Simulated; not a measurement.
# Co4Yb2Cr6, revPBE: a self-consistent calculation at fixed positions

Program: an electronic-structure code (development build), plane waves with its own PAW datasets. The cell is a known structure type with other elements put in, at an estimated volume. It was generated, and needn't be a real material.

## Input

Lengths are in Å, energies in eV and positions fractional. Keys for the starting density, mixing and convergence are left out.

```yaml
crystal:
  lattice:
    - [4.672158, 3.548644, 0.0]
    - [4.672158, -3.548644, 0.0]
    - [0.0, 0.0, -4.790277]
  atoms:
    - { symbol: Co, position: [0.209, 0.209, 0.0] }
    - { symbol: Co, position: [0.791, 0.791, 0.5] }
    - { symbol: Co, position: [0.791, 0.791, 0.0] }
    - { symbol: Co, position: [0.209, 0.209, 0.5] }
    - { symbol: Yb, position: [0.337, 0.663, 0.75] }
    - { symbol: Yb, position: [0.663, 0.337, 0.25] }
    - { symbol: Cr, position: [0.551, 0.079, 0.75] }
    - { symbol: Cr, position: [0.449, 0.921, 0.25] }
    - { symbol: Cr, position: [0.079, 0.551, 0.25] }
    - { symbol: Cr, position: [0.921, 0.449, 0.75] }
    - { symbol: Cr, position: [0.935, 0.065, 0.75] }
    - { symbol: Cr, position: [0.065, 0.935, 0.25] }
kpoints:
  mp_grid: { grid: [3, 3, 4], shift: [0.5, 0.5, 0.5] }
magnetization:
  spin_polarized: false
scf:
  occupations: { method: methfessel_paxton, width: 0.0744 }
  lower_state_search: "off"
hamiltonian:
  pseudopotentials: { kind: paw }
  xc: revpbe
basis:
  ecutwfc: 420
```

## Result

- Free energy: -68406.7193 eV per cell, -5700.5599 eV per atom (its zero depends on the PAW datasets)
- Energy extrapolated to zero smearing: -68406.7207 eV per cell
- Valence electrons: 200
- k-points at the start of the run: 8
- Spin: not polarised

Electrons near each atom are the smooth valence density's integral over a sphere (radii in Å: Co 1.39, Yb 1.40, Cr 1.40). The spheres may overlap, only waves up to 11 Å⁻¹ are summed, and the values aren't ionic charges.

| Atom | Electrons |
|---|---|
| Co 1 | 17.63 |
| Co 2 | 17.63 |
| Co 3 | 17.63 |
| Co 4 | 17.63 |
| Yb 5 | 22.19 |
| Yb 6 | 22.19 |
| Cr 7 | 14.11 |
| Cr 8 | 14.11 |
| Cr 9 | 14.11 |
| Cr 10 | 14.11 |
| Cr 11 | 14.29 |
| Cr 12 | 14.29 |

Long-wave Fourier components of the smooth valence density, as its integral over the cell times exp(-iG·r), in electrons:

| h k l | d, Å | Re | Im |
|---|---|---|---|
| 0 1 0 | 5.652 | 14.8 | 0.00 |
| 1 0 0 | 5.652 | 14.8 | 0.00 |
| 1 1 0 | 4.672 | -20.3 | 0.00 |
| 0 1 1 | 3.654 | -6.01 | 0.00 |
| 0 1 -1 | 3.654 | 6.01 | 0.00 |
| 1 0 1 | 3.654 | 6.01 | 0.00 |
| 1 0 -1 | 3.654 | -6.01 | 0.00 |
| 1 -1 0 | 3.549 | 11.1 | 0.00 |
| 2 1 0 | 2.852 | -31.1 | 0.00 |
| 1 2 0 | 2.852 | -31.1 | 0.00 |
| 1 -1 1 | 2.852 | -35.4 | 0.00 |
| 1 -1 -1 | 2.852 | 35.4 | 0.00 |
| 0 2 0 | 2.826 | -20.5 | 0.00 |
| 2 0 0 | 2.826 | -20.5 | 0.00 |

This state isn't known to be the ground state.
